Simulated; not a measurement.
# Sb2Ba4O12Nd2, a composed functional: a self-consistent calculation at fixed positions

Program: an electronic-structure code (development build), plane waves with its own PAW datasets. The cell is disordered. It was generated, and needn't be a real material.

## Input

Lengths are in Å, energies in eV and positions fractional. Keys for the starting density, mixing and convergence are left out.

```yaml
crystal:
  lattice:
    - [6.861979, -0.13965, -0.162147]
    - [0.427709, 5.944469, -0.351154]
    - [-1.099494, -0.746725, 7.996315]
  atoms:
    - { symbol: Sb, position: [0.947277, 0.550965, 0.355349] }
    - { symbol: Sb, position: [0.166548, 0.220974, 0.233785] }
    - { symbol: Ba, position: [0.604899, 0.719784, 0.542305] }
    - { symbol: Ba, position: [0.279093, 0.757653, 0.868805] }
    - { symbol: Ba, position: [0.556265, 0.361705, 0.154542] }
    - { symbol: Ba, position: [0.016396, 0.052369, 0.560946] }
    - { symbol: O, position: [0.179639, 0.598826, 0.217324] }
    - { symbol: O, position: [0.873039, 0.12452, 0.242074] }
    - { symbol: O, position: [0.340448, 0.07578, 0.435809] }
    - { symbol: O, position: [0.120356, 0.278931, 0.976068] }
    - { symbol: O, position: [0.083537, 0.483905, 0.600782] }
    - { symbol: O, position: [0.230962, 0.642859, 0.517713] }
    - { symbol: O, position: [0.414334, 0.347557, 0.43107] }
    - { symbol: O, position: [0.395154, 0.981667, 0.166702] }
    - { symbol: O, position: [0.570734, 0.11788, 0.395419] }
    - { symbol: O, position: [0.836275, 0.263203, 0.970368] }
    - { symbol: O, position: [0.801267, 0.026464, 0.822392] }
    - { symbol: O, position: [0.857914, 0.341544, 0.781156] }
    - { symbol: Nd, position: [0.496743, 0.254195, 0.725401], spin: 3.0 }
    - { symbol: Nd, position: [0.833772, 0.706915, 0.994003], spin: 3.0 }
kpoints:
  mp_grid: { grid: [3, 3, 3], shift: [0.0, 0.0, 0.0] }
magnetization:
  spin_polarized: true
scf:
  occupations: { method: fermi_dirac }
hamiltonian:
  pseudopotentials: { kind: paw }
  xc: { exchange: { rpw86: 0.39, rpbe: 0.61 }, correlation: lyp }
basis:
  ecutwfc: 420
```

## Result

- Free energy: -58443.8364 eV per cell, -2922.1918 eV per atom (its zero depends on the PAW datasets)
- Energy extrapolated to zero smearing: -58443.6228 eV per cell
- Valence electrons: 170
- k-points at the start of the run: 14
- Spin: collinear
- Total spin moment of the cell: about 7.5 μB

Electrons near each atom are the smooth valence density's integral over a sphere (radii in Å: Sb 1.40, Ba 1.40, O 0.95, Nd 1.40). The spheres may overlap, only waves up to 11 Å⁻¹ are summed, and the values aren't ionic charges. The spin moments are the program's own, from other spheres that don't overlap.

| Atom | Electrons | Spin moment, μB |
|---|---|---|
| Sb 1 | 13.43 | 0.02 |
| Sb 2 | 13.40 | 0.00 |
| Ba 3 | 7.51 | 0.02 |
| Ba 4 | 7.45 | 0.04 |
| Ba 5 | 7.56 | 0.02 |
| Ba 6 | 7.50 | 0.01 |
| O 7 | 5.60 | 0.01 |
| O 8 | 5.61 | 0.00 |
| O 9 | 5.67 | 0.31 |
| O 10 | 5.52 | -0.06 |
| O 11 | 5.58 | -0.09 |
| O 12 | 5.58 | -0.13 |
| O 13 | 5.65 | 0.15 |
| O 14 | 5.60 | -0.01 |
| O 15 | 5.50 | 0.18 |
| O 16 | 5.50 | -0.31 |
| O 17 | 5.57 | -0.24 |
| O 18 | 5.53 | -0.07 |
| Nd 19 | 11.66 | 3.32 |
| Nd 20 | 11.56 | 3.29 |

Long-wave Fourier components of the smooth valence density, as its integral over the cell times exp(-iG·r), in electrons:

| h k l | d, Å | Re | Im |
|---|---|---|---|
| 0 0 1 | 7.911 | -8.07 | -15.2 |
| 1 0 0 | 6.777 | 13.0 | -5.80 |
| 0 1 0 | 5.891 | -8.98 | -26.2 |
| 1 0 -1 | 5.579 | 22.0 | 20.5 |
| 0 1 -1 | 5.116 | 10.1 | -3.42 |
| 1 0 1 | 4.802 | -5.92 | 6.08 |
| 1 1 0 | 4.510 | -16.3 | 6.68 |
| 0 1 1 | 4.412 | -2.75 | 1.47 |
| 1 -1 0 | 4.385 | -10.1 | -4.02 |
| 1 1 -1 | 4.346 | 11.5 | -28.8 |
| 0 0 2 | 3.955 | -3.03 | 8.94 |
| 1 -1 1 | 3.862 | -1.40 | 0.99 |
| 1 -1 -1 | 3.809 | 8.84 | 6.30 |
| 1 0 -2 | 3.665 | 9.87 | -2.72 |

This state isn't known to be the ground state. An open f shell has many self-consistent states, and a run often ends in a higher one.
